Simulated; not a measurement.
# Sb2Te2Se, LDA: a self-consistent calculation at fixed positions

Program: an electronic-structure code (development build), plane waves with its own PAW datasets. The cell is disordered. It was generated, and needn't be a real material.

## Input

Lengths are in Å, energies in eV and positions fractional. Keys for the starting density, mixing and convergence are left out.

```yaml
crystal:
  lattice:
    - [5.454978, -0.309156, 1.190857]
    - [-0.383753, 5.428201, -0.091138]
    - [0.608898, -0.017763, 5.466213]
  atoms:
    - { symbol: Sb, position: [0.415879, 0.575291, 0.565735] }
    - { symbol: Sb, position: [0.019644, 0.745388, 0.314945] }
    - { symbol: Te, position: [0.599789, 0.089623, 0.24836] }
    - { symbol: Te, position: [0.121676, 0.0476, 0.790512] }
    - { symbol: Se, position: [0.701162, 0.593256, 0.959036] }
kpoints:
  mp_grid: { grid: [4, 4, 4], shift: [0.5, 0.5, 0.0] }
magnetization:
  spin_polarized: false
scf:
  occupations: { method: fermi_dirac }
  lower_state_search: "off"
hamiltonian:
  pseudopotentials: { kind: paw }
  xc: lda
basis:
  ecutwfc: 420
```

## Result

- Free energy: -31707.7763 eV per cell, -6341.5553 eV per atom (its zero depends on the PAW datasets)
- Energy extrapolated to zero smearing: -31707.7189 eV per cell
- Valence electrons: 78
- k-points at the start of the run: 32
- Spin: not polarised

Electrons near each atom are the smooth valence density's integral over a sphere (radii in Å: Sb 1.40, Te 1.40, Se 1.40). The spheres may overlap, only waves up to 11 Å⁻¹ are summed, and the values aren't ionic charges.

| Atom | Electrons |
|---|---|
| Sb 1 | 12.91 |
| Sb 2 | 12.88 |
| Te 3 | 13.95 |
| Te 4 | 13.98 |
| Se 5 | 14.78 |

Long-wave Fourier components of the smooth valence density, as the integral over the cell of the density times exp(-iG·r), in electrons:

| h k l | d, Å | Re | Im |
|---|---|---|---|
| 0 1 0 | 5.398 | 0.82 | 14.7 |
| 1 0 0 | 5.257 | -3.77 | 4.21 |
| 0 0 1 | 5.211 | 0.84 | -3.14 |
| 1 0 1 | 4.484 | 15.9 | 19.0 |
| 1 -1 0 | 4.026 | 12.8 | -13.9 |
| 0 1 1 | 3.775 | 4.57 | -7.90 |
| 0 1 -1 | 3.723 | -1.74 | 2.41 |
| 1 -1 1 | 3.622 | 1.77 | 13.7 |
| 1 1 0 | 3.550 | 8.85 | -0.49 |
| 1 1 1 | 3.299 | 18.2 | -6.41 |
| 1 0 -1 | 3.222 | -8.45 | 11.1 |
| 1 -1 -1 | 2.877 | 10.6 | -32.5 |
| 2 0 1 | 2.722 | -17.6 | -23.5 |
| 1 0 2 | 2.702 | -15.4 | 19.0 |

This state isn't known to be the ground state.
